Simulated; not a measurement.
# SrGaHB, HSE06 with spin-orbit coupling: a self-consistent calculation at fixed positions

Program: an electronic-structure code (development build), plane waves with its own PAW datasets. The cell is a known structure type with other elements put in, then strained and with its atoms displaced. It was generated, and needn't be a real material.

## Input

Lengths are in Å, energies in eV and positions fractional. Keys for the starting density, mixing and convergence are left out.

```yaml
crystal:
  lattice:
    - [1.976064, 3.436112, 0.013013]
    - [-1.98717, 3.442524, 0.00102]
    - [0.014325, 0.009678, 4.742162]
  atoms:
    - { symbol: Sr, position: [0.049647, 0.946531, 0.958894] }
    - { symbol: Ga, position: [0.737045, 0.62128, 0.583737] }
    - { symbol: H, position: [0.692485, 0.658567, 0.933617] }
    - { symbol: B, position: [0.344424, 0.360774, 0.432611] }
kpoints:
  mp_grid: { grid: [3, 3, 2], shift: [0, 0, 0] }
magnetization:
  noncollinear: true
  spin_orbit: true
scf:
  occupations: { method: fermi_dirac }
hamiltonian:
  pseudopotentials: { kind: paw_fr }
  xc: hse06
basis:
  ecutwfc: 420
```

## Result

The hybrid ran on the mesh above. Its free energy and density were then corrected to a 5×5×4 mesh, by adding the change that a PBE run showed between the two meshes.

- Free energy: -7499.3752 eV per cell, -1874.8438 eV per atom (its zero depends on the PAW datasets)
- Valence electrons: 27
- k-points at the start of the run: 10
- Spin: spinor wavefunctions, with every site's spin moment under 0.01 μB

Electrons near each atom are the smooth valence density's integral over a sphere (radii in Å: Sr 1.40, Ga 1.40, H 0.66, B 1.15). The spheres may overlap, only waves up to 11 Å⁻¹ are summed, and the values aren't ionic charges.

| Atom | Electrons |
|---|---|
| Sr 1 | 8.14 |
| Ga 2 | 12.21 |
| H 3 | 0.72 |
| B 4 | 2.37 |

Long-wave Fourier components of the smooth valence density, as its integral over the cell times exp(-iG·r), in electrons:

| h k l | d, Å | Re | Im |
|---|---|---|---|
| 0 0 1 | 4.742 | -4.00 | 6.69 |
| 1 1 0 | 3.439 | -1.68 | -6.42 |
| 0 1 0 | 3.439 | -3.51 | 7.83 |
| 1 0 0 | 3.429 | 3.10 | 7.35 |
| 1 1 1 | 2.790 | 12.8 | 2.74 |
| 1 0 1 | 2.788 | 0.12 | -6.42 |
| 0 1 -1 | 2.788 | 13.7 | -0.51 |
| 0 1 1 | 2.780 | 5.61 | -4.55 |
| 1 1 -1 | 2.779 | 4.61 | 6.14 |
| 1 0 -1 | 2.769 | 9.42 | -8.12 |
| 0 0 2 | 2.371 | 7.56 | -4.25 |
| 1 2 0 | 1.987 | 9.87 | 1.46 |
| 2 1 0 | 1.982 | 8.54 | -4.71 |
| 1 -1 0 | 1.982 | 7.79 | -5.97 |

This state isn't known to be the ground state.
